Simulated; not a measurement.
# SeTl, r2SCAN: a self-consistent calculation at fixed positions

Program: an electronic-structure code (development build), plane waves with its own PAW datasets. The cell is a known structure type with other elements put in, at an estimated volume. It was generated, and needn't be a real material.

## Input

Lengths are in Å, energies in eV and positions fractional. Keys for the starting density, mixing and convergence are left out.

```yaml
crystal:
  lattice:
    - [3.856253, 0.0, 0.0]
    - [0.0, 3.856253, 0.0]
    - [0.0, 0.0, 3.856253]
  atoms:
    - { symbol: Se, position: [0.0, 0.0, 0.0] }
    - { symbol: Tl, position: [0.5, 0.5, 0.5] }
kpoints:
  mp_grid: { grid: [5, 5, 5], shift: [0.0, 0.0, 0.0] }
magnetization:
  spin_polarized: false
scf:
  occupations: { method: tetrahedron }
  lower_state_search: "off"
hamiltonian:
  pseudopotentials: { kind: paw }
  xc: r2scan
basis:
  ecutwfc: 500
```

## Result

- Free energy: -16936.8788 eV per cell, -8468.4394 eV per atom (its zero depends on the PAW datasets)
- Valence electrons: 29
- k-points at the start of the run: 10
- Spin: not polarised

Electrons near each atom are the smooth valence density's integral over a sphere (radii in Å: Se 1.40, Tl 1.40). The spheres may overlap, only waves up to 11 Å⁻¹ are summed, and the values aren't ionic charges.

| Atom | Electrons |
|---|---|
| Se 1 | 14.79 |
| Tl 2 | 11.07 |

Long-wave Fourier components of the smooth valence density, as the integral over the cell of the density times exp(-iG·r), in electrons:

| h k l | d, Å | Re | Im |
|---|---|---|---|
| 0 0 1 | 3.856 | 3.91 | 0.00 |
| 0 1 0 | 3.856 | 3.91 | 0.00 |
| 1 0 0 | 3.856 | 3.91 | 0.00 |
| 0 1 1 | 2.727 | 16.4 | 0.00 |
| 0 1 -1 | 2.727 | 16.4 | 0.00 |
| 1 0 1 | 2.727 | 16.4 | 0.00 |
| 1 0 -1 | 2.727 | 16.4 | 0.00 |
| 1 1 0 | 2.727 | 16.4 | 0.00 |
| 1 -1 0 | 2.727 | 16.4 | 0.00 |
| 1 1 1 | 2.226 | 3.86 | 0.00 |
| 1 1 -1 | 2.226 | 3.86 | 0.00 |
| 1 -1 1 | 2.226 | 3.86 | 0.00 |
| 1 -1 -1 | 2.226 | 3.86 | 0.00 |
| 0 0 2 | 1.928 | 11.0 | 0.00 |

This state isn't known to be the ground state.
